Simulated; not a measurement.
# Ni2F6Na2, PBE +U: a self-consistent calculation at fixed positions

Program: an electronic-structure code (development build), plane waves with its own PAW datasets. The cell is a known structure type with other elements put in, at an estimated volume. It was generated, and needn't be a real material.

## Input

Lengths are in Å, energies in eV and positions fractional. Keys for the starting density, mixing and convergence are left out.

```yaml
crystal:
  lattice:
    - [4.00407878, 0.0, 0.0]
    - [0.0, 4.00407878, 0.0]
    - [0.0, 0.0, 8.00815755]
  atoms:
    - { symbol: Ni, position: [0.0, 0.0, 0.0], spin: 2.0 }
    - { symbol: Ni, position: [0.0, 0.0, 0.5], spin: -2.0 }
    - { symbol: F, position: [0.5, 0.0, 0.0] }
    - { symbol: F, position: [0.5, 0.0, 0.5] }
    - { symbol: F, position: [0.0, 0.5, 0.0] }
    - { symbol: F, position: [0.0, 0.5, 0.5] }
    - { symbol: F, position: [0.0, 0.0, 0.25] }
    - { symbol: F, position: [0.0, 0.0, 0.75] }
    - { symbol: Na, position: [0.5, 0.5, 0.25] }
    - { symbol: Na, position: [0.5, 0.5, 0.75] }
kpoints:
  mp_grid: { grid: [5, 5, 3], shift: [0.5, 0.5, 0.0] }
magnetization:
  spin_polarized: true
scf:
  occupations: { method: fermi_dirac }
hamiltonian:
  pseudopotentials: { kind: paw }
  xc: pbe
  hubbard:
    projectors: all-electron-ortho-atomic
    sites: [{ species: Ni, l: d, u_eff: 2.13 }]
basis:
  ecutwfc: 420
```

## Result

- Free energy: -19505.9857 eV per cell, -1950.5986 eV per atom (its zero depends on the PAW datasets)
- Energy extrapolated to zero smearing: -19505.9857 eV per cell
- Valence electrons: 96
- k-points at the start of the run: 12
- Spin: collinear
- Total spin moment of the cell: about 0.0 μB

Electrons near each atom are the smooth valence density's integral over a sphere (radii in Å: Ni 1.38, F 0.96, Na 1.40). The spheres may overlap, only waves up to 11 Å⁻¹ are summed, and the values aren't ionic charges. The spin moments are the program's own, from other spheres that don't overlap.

| Atom | Electrons | Spin moment, μB |
|---|---|---|
| Ni 1 | 17.63 | 1.69 |
| Ni 2 | 17.63 | -1.69 |
| F 3 | 6.73 | 0.07 |
| F 4 | 6.73 | -0.07 |
| F 5 | 6.73 | 0.07 |
| F 6 | 6.73 | -0.07 |
| F 7 | 6.73 | 0.00 |
| F 8 | 6.73 | 0.00 |
| Na 9 | 8.04 | 0.00 |
| Na 10 | 8.04 | 0.00 |

Long-wave Fourier components of the smooth valence density, as the integral over the cell of the density times exp(-iG·r), in electrons:

| h k l | d, Å | Re | Im |
|---|---|---|---|
| 0 1 0 | 4.004 | 27.6 | 0.00 |
| 1 0 0 | 4.004 | 27.6 | 0.00 |
| 0 0 2 | 4.004 | 27.6 | 0.00 |
| 1 1 0 | 2.831 | 28.3 | 0.00 |
| 1 -1 0 | 2.831 | 28.3 | 0.00 |
| 0 1 2 | 2.831 | 28.3 | 0.00 |
| 0 1 -2 | 2.831 | 28.3 | 0.00 |
| 1 0 2 | 2.831 | 28.3 | 0.00 |
| 1 0 -2 | 2.831 | 28.3 | 0.00 |
| 1 1 2 | 2.312 | -16.0 | 0.00 |
| 1 1 -2 | 2.312 | -16.0 | 0.00 |
| 1 -1 2 | 2.312 | -16.0 | 0.00 |
| 1 -1 -2 | 2.312 | -16.0 | 0.00 |
| 0 2 0 | 2.002 | 55.6 | 0.00 |

This state isn't known to be the ground state.
